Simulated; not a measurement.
# Cs2Sm2Hg2Se6, PBE: a self-consistent calculation at fixed positions

Program: an electronic-structure code (development build), plane waves with its own PAW datasets. The cell is strained, with displaced atoms. It was generated, and needn't be a real material.

## Input

Lengths are in Å, energies in eV and positions fractional. Keys for the starting density, mixing and convergence are left out.

```yaml
crystal:
  lattice:
    - [4.331785, -0.010908, -0.019254]
    - [2.186057, -7.902794, 0.166003]
    - [0.049961, 0.246511, -11.006574]
  atoms:
    - { symbol: Cs, position: [0.796797, 0.498819, 0.741403] }
    - { symbol: Cs, position: [0.262427, 0.463196, 0.246308] }
    - { symbol: Sm, position: [0.986338, 0.015903, 0.002678] }
    - { symbol: Sm, position: [0.979939, 0.992084, 0.497] }
    - { symbol: Hg, position: [0.447094, 0.112945, 0.750368] }
    - { symbol: Hg, position: [0.560003, 0.907608, 0.250926] }
    - { symbol: Se, position: [0.385383, 0.241424, 0.957485] }
    - { symbol: Se, position: [0.610396, 0.758888, 0.469856] }
    - { symbol: Se, position: [0.598947, 0.776838, 0.060884] }
    - { symbol: Se, position: [0.381011, 0.234458, 0.555136] }
    - { symbol: Se, position: [0.088197, 0.895013, 0.747469] }
    - { symbol: Se, position: [0.936254, 0.11519, 0.242036] }
kpoints:
  mp_grid: { grid: [4, 3, 2], shift: [0.5, 0.0, 0.5] }
magnetization:
  spin_polarized: false
scf:
  occupations: { method: fermi_dirac }
  lower_state_search: "off"
hamiltonian:
  pseudopotentials: { kind: paw }
  xc: pbe
basis:
  ecutwfc: 420
```

## Result

- Free energy: -88276.2168 eV per cell, -7356.3514 eV per atom (its zero depends on the PAW datasets)
- Energy extrapolated to zero smearing: -88275.4207 eV per cell
- Valence electrons: 186
- k-points at the start of the run: 12
- Spin: not polarised

Electrons near each atom are the smooth valence density's integral over a sphere (radii in Å: Cs 1.40, Sm 1.40, Hg 1.40, Se 1.40). The spheres may overlap, only waves up to 11 Å⁻¹ are summed, and the values aren't ionic charges.

| Atom | Electrons |
|---|---|
| Cs 1 | 6.70 |
| Cs 2 | 6.68 |
| Sm 3 | 13.72 |
| Sm 4 | 13.68 |
| Hg 5 | 18.79 |
| Hg 6 | 18.79 |
| Se 7 | 15.16 |
| Se 8 | 15.04 |
| Se 9 | 15.24 |
| Se 10 | 15.18 |
| Se 11 | 15.07 |
| Se 12 | 15.13 |

Long-wave Fourier components of the smooth valence density, as its integral over the cell times exp(-iG·r), in electrons:

| h k l | d, Å | Re | Im |
|---|---|---|---|
| 0 0 1 | 10.998 | -0.26 | 0.14 |
| 0 1 0 | 7.891 | 72.1 | -5.24 |
| 0 1 -1 | 6.552 | -16.8 | -2.34 |
| 0 1 1 | 6.280 | 19.4 | -5.87 |
| 0 0 2 | 5.499 | -2.57 | -8.92 |
| 0 1 -2 | 4.609 | -9.90 | 5.18 |
| 0 1 2 | 4.420 | -6.77 | 1.05 |
| 1 1 0 | 4.183 | -21.0 | 1.03 |
| 1 0 0 | 4.171 | -22.5 | -0.47 |
| 0 2 0 | 3.946 | -6.75 | 1.47 |
| 1 0 1 | 3.927 | 22.5 | -1.33 |
| 1 1 -1 | 3.914 | 16.4 | -0.02 |
| 1 1 1 | 3.906 | -14.1 | -0.43 |
| 1 0 -1 | 3.874 | -22.4 | -1.71 |

This state isn't known to be the ground state.
